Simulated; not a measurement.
# B4Tb2C4, a composed functional +U: a self-consistent calculation at fixed positions

Program: an electronic-structure code (development build), plane waves with its own PAW datasets. The cell is a known structure type with other elements put in, at an estimated volume. It was generated, and needn't be a real material.

## Input

Lengths are in Å, energies in eV and positions fractional. Keys for the starting density, mixing and convergence are left out.

```yaml
crystal:
  lattice:
    - [5.503802, 0.0, 0.0]
    - [0.0, 5.503802, 0.0]
    - [0.0, 0.0, 3.589948]
  atoms:
    - { symbol: B, position: [0.3626, 0.8626, 0.5] }
    - { symbol: B, position: [0.1374, 0.3626, 0.5] }
    - { symbol: B, position: [0.6374, 0.1374, 0.5] }
    - { symbol: B, position: [0.8626, 0.6374, 0.5] }
    - { symbol: Tb, position: [0.0, 0.0, 0.0] }
    - { symbol: Tb, position: [0.5, 0.5, 0.0] }
    - { symbol: C, position: [0.1611, 0.6611, 0.5] }
    - { symbol: C, position: [0.3389, 0.1611, 0.5] }
    - { symbol: C, position: [0.8389, 0.3389, 0.5] }
    - { symbol: C, position: [0.6611, 0.8389, 0.5] }
kpoints:
  mp_grid: { grid: [3, 3, 5], shift: [0.5, 0.5, 0.0] }
magnetization:
  spin_polarized: false
scf:
  occupations: { method: fermi_dirac }
hamiltonian:
  pseudopotentials: { kind: paw }
  xc: { exchange: { slater: 0.66, rpbe: 0.34 }, correlation: pbe }
  hubbard:
    projectors: all-electron-ortho-atomic
    sites: [{ species: Tb, l: f, u_eff: 3.53 }]
basis:
  ecutwfc: 420
```

## Result

- Free energy: -21078.5901 eV per cell, -2107.8590 eV per atom (its zero depends on the PAW datasets)
- Energy extrapolated to zero smearing: -21078.4798 eV per cell
- Valence electrons: 66
- k-points at the start of the run: 23 (the crystal's symmetry wasn't imposed)
- Spin: not polarised

Electrons near each atom are the smooth valence density's integral over a sphere (radii in Å: B 1.15, Tb 1.40, C 1.06). The spheres may overlap, only waves up to 11 Å⁻¹ are summed, and the values aren't ionic charges.

| Atom | Electrons |
|---|---|
| B 1 | 3.55 |
| B 2 | 3.55 |
| B 3 | 3.55 |
| B 4 | 3.55 |
| Tb 5 | 16.88 |
| Tb 6 | 16.88 |
| C 7 | 4.13 |
| C 8 | 4.13 |
| C 9 | 4.13 |
| C 10 | 4.13 |

Eigenvalues of the Hubbard occupation matrices (for one spin):

- Tb 5 4f: 0.02 0.07 0.14 0.99 0.99 0.99 1.00
- Tb 6 4f: 0.02 0.07 0.14 0.99 0.99 0.99 1.00

Long-wave Fourier components of the smooth valence density, as its integral over the cell times exp(-iG·r), in electrons:

| h k l | d, Å | Re | Im |
|---|---|---|---|
| 1 1 0 | 3.892 | 21.0 | 0.00 |
| 1 -1 0 | 3.892 | 21.0 | 0.00 |
| 0 0 1 | 3.590 | 8.33 | 0.00 |
| 0 2 0 | 2.752 | 16.9 | 0.00 |
| 2 0 0 | 2.752 | 16.9 | 0.00 |
| 1 1 1 | 2.639 | 24.9 | 0.00 |
| 1 1 -1 | 2.639 | 24.9 | 0.00 |
| 1 -1 1 | 2.639 | 24.9 | 0.00 |
| 1 -1 -1 | 2.639 | 24.9 | 0.00 |
| 1 2 0 | 2.461 | -2.88 | 0.00 |
| 1 -2 0 | 2.461 | 2.88 | 0.00 |
| 2 1 0 | 2.461 | 2.91 | 0.00 |
| 2 -1 0 | 2.461 | -2.91 | 0.00 |
| 0 2 1 | 2.184 | 20.3 | 0.00 |

This state isn't known to be the ground state.
